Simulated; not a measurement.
# Fe4Ge4RbEr, PBE: a self-consistent calculation at fixed positions

Program: an electronic-structure code (development build), plane waves with its own PAW datasets. The cell is a crystal's, with a point defect. It was generated, and needn't be a real material.

## Input

Lengths are in Å, energies in eV and positions fractional. Keys for the starting density, mixing and convergence are left out.

```yaml
crystal:
  lattice:
    - [-2.083767, 2.205955, 5.576974]
    - [4.179623, -0.047568, 0.022518]
    - [-0.095136, 8.20773, 0.19664]
  atoms:
    - { symbol: Fe, position: [0.508505, 0.24772, 0.624082], spin: 4.0 }
    - { symbol: Fe, position: [0.501184, 0.24242, 0.132197], spin: -4.0 }
    - { symbol: Fe, position: [0.502196, 0.754226, 0.877575], spin: 4.0 }
    - { symbol: Fe, position: [0.494266, 0.751781, 0.375004], spin: -4.0 }
    - { symbol: Ge, position: [0.746373, 0.377534, 0.31535], spin: 0.0 }
    - { symbol: Ge, position: [0.747064, 0.378318, 0.818812], spin: 0.0 }
    - { symbol: Ge, position: [0.254185, 0.635646, 0.18492], spin: 0.0 }
    - { symbol: Ge, position: [0.251107, 0.633779, 0.687426], spin: 0.0 }
    - { symbol: Rb, position: [0.996302, 0.999006, 0.00367], spin: 0.0 }
    - { symbol: Er, position: [0.990869, 0.980864, 0.503485], spin: 3.0 }
kpoints:
  mp_grid: { grid: [3, 5, 3], shift: [0.5, 0.5, 0.5] }
magnetization:
  spin_polarized: true
scf:
  occupations: { method: fermi_dirac, width: 0.0196 }
hamiltonian:
  pseudopotentials: { kind: paw }
  xc: pbe
basis:
  ecutwfc: 420
```

## Result

- Free energy: -50456.5898 eV per cell, -5045.6590 eV per atom (its zero depends on the PAW datasets)
- Energy extrapolated to zero smearing: -50456.5793 eV per cell
- Valence electrons: 151
- k-points at the start of the run: 23
- Spin: collinear
- Total spin moment of the cell: about 2.7 μB

Electrons near each atom are the smooth valence density's integral over a sphere (radii in Å: Fe 1.40, Ge 1.40, Rb 1.40, Er 1.40). The spheres may overlap, only waves up to 11 Å⁻¹ are summed, and the values aren't ionic charges. The spin moments are the program's own, from other spheres that don't overlap.

| Atom | Electrons | Spin moment, μB |
|---|---|---|
| Fe 1 | 15.55 | 2.17 |
| Fe 2 | 15.57 | -2.17 |
| Fe 3 | 15.56 | 2.21 |
| Fe 4 | 15.57 | -2.16 |
| Ge 5 | 13.13 | 0.03 |
| Ge 6 | 13.12 | -0.03 |
| Ge 7 | 13.13 | 0.03 |
| Ge 8 | 13.08 | -0.03 |
| Rb 9 | 7.62 | 0.00 |
| Er 10 | 19.82 | 2.53 |

Long-wave Fourier components of the smooth valence density, as its integral over the cell times exp(-iG·r), in electrons:

| h k l | d, Å | Re | Im |
|---|---|---|---|
| 0 0 1 | 7.572 | -12.3 | -0.48 |
| 1 0 1 | 5.620 | -12.5 | 0.38 |
| 1 0 0 | 5.534 | -32.5 | 1.80 |
| 0 1 0 | 3.924 | -7.12 | 3.27 |
| 1 0 2 | 3.905 | -7.79 | 0.64 |
| 1 -1 0 | 3.894 | -11.5 | -2.24 |
| 1 0 -1 | 3.820 | -10.0 | -1.84 |
| 0 0 2 | 3.786 | -8.36 | -0.32 |
| 1 -1 1 | 3.713 | -11.1 | 2.14 |
| 0 1 1 | 3.657 | -11.0 | -1.33 |
| 0 1 -1 | 3.334 | -9.97 | -1.19 |
| 1 -1 -1 | 3.258 | -9.98 | 1.18 |
| 2 0 1 | 2.999 | -8.95 | -1.68 |
| 1 -1 2 | 2.961 | 11.5 | 1.15 |

This state isn't known to be the ground state. An open f shell has many self-consistent states, and a run often ends in a higher one.
